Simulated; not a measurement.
# MnVF6, PBE +U with spin-orbit coupling: a self-consistent calculation at fixed positions

Program: an electronic-structure code (development build), plane waves with its own PAW datasets. The cell is a known structure type with other elements put in, then strained and with its atoms displaced. It was generated, and needn't be a real material.

## Input

Lengths are in Å, energies in eV and positions fractional. Keys for the starting density, mixing and convergence are left out.

```yaml
crystal:
  lattice:
    - [5.4727, -0.057325, 0.037605]
    - [-2.785995, 4.60321, 0.035294]
    - [0.066614, -2.99402, 4.792115]
  atoms:
    - { symbol: Mn, position: [0.518021, 0.026284, 0.497337], spin: 4.5, spin_axis: [-0.46427, -0.35575, 0.81111] }
    - { symbol: V, position: [0.01378, 0.007264, 0.021146], spin: 2, spin_axis: [-0.46427, -0.35575, 0.81111] }
    - { symbol: F, position: [0.361508, 0.485466, 0.221601] }
    - { symbol: F, position: [0.760179, 0.103791, 0.253332] }
    - { symbol: F, position: [0.167835, 0.896525, 0.245712] }
    - { symbol: F, position: [0.620468, 0.498082, 0.784806] }
    - { symbol: F, position: [0.262717, 0.937126, 0.757509] }
    - { symbol: F, position: [0.795465, 0.029398, 0.70361] }
kpoints:
  mp_grid: { grid: [4, 5, 4], shift: [0.0, 0.0, 0.0] }
magnetization:
  noncollinear: true
  spin_orbit: true
scf:
  occupations: { method: fermi_dirac }
hamiltonian:
  pseudopotentials: { kind: paw_fr }
  xc: pbe
  hubbard:
    projectors: all-electron-ortho-atomic
    sites:
      - { species: Mn, l: d, u: 5.13, j: 0.77 }
      - { species: V, l: d, u: 2.86, j: 0.63 }
basis:
  ecutwfc: 420
```

## Result

- Free energy: -11662.6177 eV per cell, -1457.8272 eV per atom (its zero depends on the PAW datasets)
- Energy extrapolated to zero smearing: -11662.5994 eV per cell
- Valence electrons: 70
- k-points at the start of the run: 80
- Spin: spinor wavefunctions
- Total spin moment of the cell: about (-1.3, 2.4, 5.3) μB

Electrons near each atom are the smooth valence density's integral over a sphere (radii in Å: Mn 1.40, V 1.40, F 0.96). The spheres may overlap, only waves up to 11 Å⁻¹ are summed, and the values aren't ionic charges. The spin moments are the program's own, under a smooth weight round each atom that overlaps its neighbours', so an atom can show some of a neighbour's spin and they needn't add up to the total.

| Atom | Electrons | Spin moment (x, y, z), μB |
|---|---|---|
| Mn 1 | 14.39 | -0.83, 1.45, 3.36 |
| V 2 | 12.07 | -0.33, 0.65, 1.43 |
| F 3 | 6.69 | -0.04, 0.06, 0.15 |
| F 4 | 6.73 | -0.06, 0.11, 0.25 |
| F 5 | 6.70 | -0.05, 0.09, 0.20 |
| F 6 | 6.69 | -0.05, 0.08, 0.19 |
| F 7 | 6.69 | -0.04, 0.07, 0.16 |
| F 8 | 6.68 | -0.04, 0.07, 0.17 |

Eigenvalues of the Hubbard occupation matrices (spin and orbital together):

- Mn 1 3d: 0.04 0.05 0.06 0.10 0.17 0.48 0.99 0.99 0.99 0.99
- V 2 3d: 0.06 0.06 0.10 0.12 0.15 0.17 0.19 0.23 0.93 0.95

Long-wave Fourier components of the smooth valence density, as its integral over the cell times exp(-iG·r), in electrons:

| h k l | d, Å | Re | Im |
|---|---|---|---|
| 0 0 1 | 4.827 | -1.10 | -1.81 |
| 1 -1 0 | 4.505 | 0.43 | -1.34 |
| 1 0 0 | 4.460 | -5.98 | 0.57 |
| 0 1 -1 | 4.331 | -4.06 | 1.73 |
| 1 -1 1 | 3.966 | 29.2 | -1.31 |
| 0 1 0 | 3.908 | 29.7 | -1.71 |
| 1 0 -1 | 3.871 | 25.9 | -0.50 |
| 1 0 1 | 2.891 | 9.13 | -7.03 |
| 1 -1 -1 | 2.877 | 12.8 | -2.82 |
| 0 1 -2 | 2.806 | 9.87 | 1.96 |
| 2 -1 0 | 2.736 | -1.23 | -1.42 |
| 1 -2 1 | 2.688 | 4.82 | 4.17 |
| 1 1 -1 | 2.639 | 7.33 | -0.99 |
| 0 1 1 | 2.473 | -6.37 | 1.76 |

This state isn't known to be the ground state.
